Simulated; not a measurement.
# F3KMn, PBEsol +U with spin-orbit coupling: a self-consistent calculation at fixed positions

Program: an electronic-structure code (development build), plane waves with its own PAW datasets. The cell matches entry 2102562 of the Crystallography Open Database, at 1.010 times its volume per atom.

## Input

Lengths are in Å, energies in eV and positions fractional. Keys for the starting density, mixing and convergence are left out.

```yaml
crystal:
  lattice:
    - [4.202605, 0.0, 0.0]
    - [0.0, 4.202605, 0.0]
    - [0.0, 0.0, 4.202605]
  atoms:
    - { symbol: F, position: [0.5, 0.0, 0.0] }
    - { symbol: F, position: [0.0, 0.5, 0.0] }
    - { symbol: F, position: [0.0, 0.0, 0.5] }
    - { symbol: K, position: [0.5, 0.5, 0.5] }
    - { symbol: Mn, position: [0.0, 0.0, 0.0], spin: 4.5, spin_axis: [0.0, 0.0, 1.0] }
kpoints:
  mp_grid: { grid: [4, 4, 4], shift: [0.0, 0.0, 0.0] }
magnetization:
  noncollinear: true
  spin_orbit: true
scf:
  occupations: { method: fermi_dirac, width: 0.0403 }
hamiltonian:
  pseudopotentials: { kind: paw_fr }
  xc: pbesol
  hubbard:
    projectors: all-electron-ortho-atomic
    sites: [{ species: Mn, l: d, u_eff: 6.74 }]
basis:
  ecutwfc: 420
```

## Result

- Free energy: -7789.6012 eV per cell, -1557.9202 eV per atom (its zero depends on the PAW datasets)
- Energy extrapolated to zero smearing: -7789.6012 eV per cell
- Valence electrons: 45
- k-points at the start of the run: 18
- Spin: spinor wavefunctions
- Total spin moment of the cell: about (0.0, 0.0, 5.0) μB

Electrons near each atom are the smooth valence density's integral over a sphere (radii in Å: F 0.96, K 1.40, Mn 1.40). The spheres may overlap, only waves up to 11 Å⁻¹ are summed, and the values aren't ionic charges. The spin moments are the program's own, under a smooth weight round each atom that overlaps its neighbours', so an atom can show some of a neighbour's spin and they needn't add up to the total.

| Atom | Electrons | Spin moment (x, y, z), μB |
|---|---|---|
| F 1 | 6.72 | 0.00, 0.00, 0.29 |
| F 2 | 6.72 | 0.00, 0.00, 0.29 |
| F 3 | 6.72 | 0.00, 0.00, 0.29 |
| K 4 | 7.80 | 0.00, 0.00, 0.00 |
| Mn 5 | 14.18 | 0.00, 0.00, 4.38 |

Eigenvalues of the Hubbard occupation matrices (spin and orbital together):

- Mn 5 3d: 0.02 0.02 0.02 0.06 0.06 1.00 1.00 1.00 1.00 1.00

Long-wave Fourier components of the smooth valence density, as its integral over the cell times exp(-iG·r), in electrons:

| h k l | d, Å | Re | Im |
|---|---|---|---|
| 0 0 1 | 4.203 | 11.8 | 0.00 |
| 0 1 0 | 4.203 | 11.8 | 0.00 |
| 1 0 0 | 4.203 | 11.8 | 0.00 |
| 0 1 1 | 2.972 | 9.73 | 0.00 |
| 0 1 -1 | 2.972 | 9.73 | 0.00 |
| 1 0 1 | 2.972 | 9.73 | 0.00 |
| 1 0 -1 | 2.972 | 9.73 | 0.00 |
| 1 1 0 | 2.972 | 9.73 | 0.00 |
| 1 -1 0 | 2.972 | 9.73 | 0.00 |
| 1 1 1 | 2.426 | -9.39 | 0.00 |
| 1 1 -1 | 2.426 | -9.39 | 0.00 |
| 1 -1 1 | 2.426 | -9.39 | 0.00 |
| 1 -1 -1 | 2.426 | -9.39 | 0.00 |
| 0 0 2 | 2.101 | 23.8 | 0.00 |

This state isn't known to be the ground state.
